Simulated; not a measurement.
# Pb3YNGeCa3, a composed functional: a self-consistent calculation at fixed positions

Program: an electronic-structure code (development build), plane waves with its own PAW datasets. The cell is a stack of two films. It was generated, and needn't be a real material.

## Input

Lengths are in Å, energies in eV and positions fractional. Keys for the starting density, mixing and convergence are left out.

```yaml
crystal:
  lattice:
    - [4.6569, 0.03946, 0.009874]
    - [0.03946, 4.643237, -0.101507]
    - [0.020362, -0.209339, 10.065119]
  atoms:
    - { symbol: Pb, position: [0.509591, 0.648729, 0.142503] }
    - { symbol: Pb, position: [0.501883, 0.161392, 0.378962] }
    - { symbol: Pb, position: [0.987351, 0.10917, 0.123892] }
    - { symbol: "Y", position: [0.96921, 0.66133, 0.397886] }
    - { symbol: "N", position: [0.538321, 0.664422, 0.855976] }
    - { symbol: Ge, position: [0.071839, 0.196406, 0.608533] }
    - { symbol: Ca, position: [0.605973, 0.684175, 0.633913] }
    - { symbol: Ca, position: [0.108949, 0.725036, 0.876265] }
    - { symbol: Ca, position: [0.592154, 0.22077, 0.856574] }
kpoints:
  mp_grid: { grid: [4, 4, 2], shift: [0.0, 0.0, 0.0] }
magnetization:
  spin_polarized: false
scf:
  occupations: { method: gaussian, width: 0.0231 }
  lower_state_search: "off"
hamiltonian:
  pseudopotentials: { kind: paw }
  xc: { exchange: r2scan, correlation: pbesol }
basis:
  ecutwfc: 500
```

## Result

- Free energy: -49846.1456 eV per cell, -5538.4606 eV per atom (its zero depends on the PAW datasets)
- Energy extrapolated to zero smearing: -49846.1451 eV per cell
- Valence electrons: 102
- k-points at the start of the run: 20
- Spin: not polarised

Electrons near each atom are the smooth valence density's integral over a sphere (radii in Å: Pb 1.40, Y 1.40, N 1.02, Ge 1.40, Ca 1.40). The spheres may overlap, only waves up to 11 Å⁻¹ are summed, and the values aren't ionic charges.

| Atom | Electrons |
|---|---|
| Pb 1 | 12.05 |
| Pb 2 | 12.11 |
| Pb 3 | 12.12 |
| Y 4 | 8.83 |
| N 5 | 4.94 |
| Ge 6 | 12.90 |
| Ca 7 | 8.60 |
| Ca 8 | 8.78 |
| Ca 9 | 8.71 |

Long-wave Fourier components of the smooth valence density, as its integral over the cell times exp(-iG·r), in electrons:

| h k l | d, Å | Re | Im |
|---|---|---|---|
| 0 0 1 | 10.058 | -1.27 | -1.36 |
| 0 0 2 | 5.029 | -0.54 | -2.86 |
| 1 0 0 | 4.656 | -3.03 | 2.95 |
| 0 1 0 | 4.640 | 2.26 | -1.15 |
| 0 1 -1 | 4.283 | -0.51 | 12.4 |
| 1 0 1 | 4.233 | -3.15 | 2.15 |
| 1 0 -1 | 4.218 | -5.39 | -1.08 |
| 0 1 1 | 4.146 | -2.23 | 5.40 |
| 0 1 -2 | 3.485 | 5.79 | 0.48 |
| 1 0 2 | 3.425 | 6.88 | -13.8 |
| 1 0 -2 | 3.409 | 8.99 | 9.45 |
| 0 0 3 | 3.353 | -9.48 | -0.16 |
| 0 1 2 | 3.340 | -2.17 | -5.39 |
| 1 1 0 | 3.315 | 7.00 | -9.34 |

This state isn't known to be the ground state.
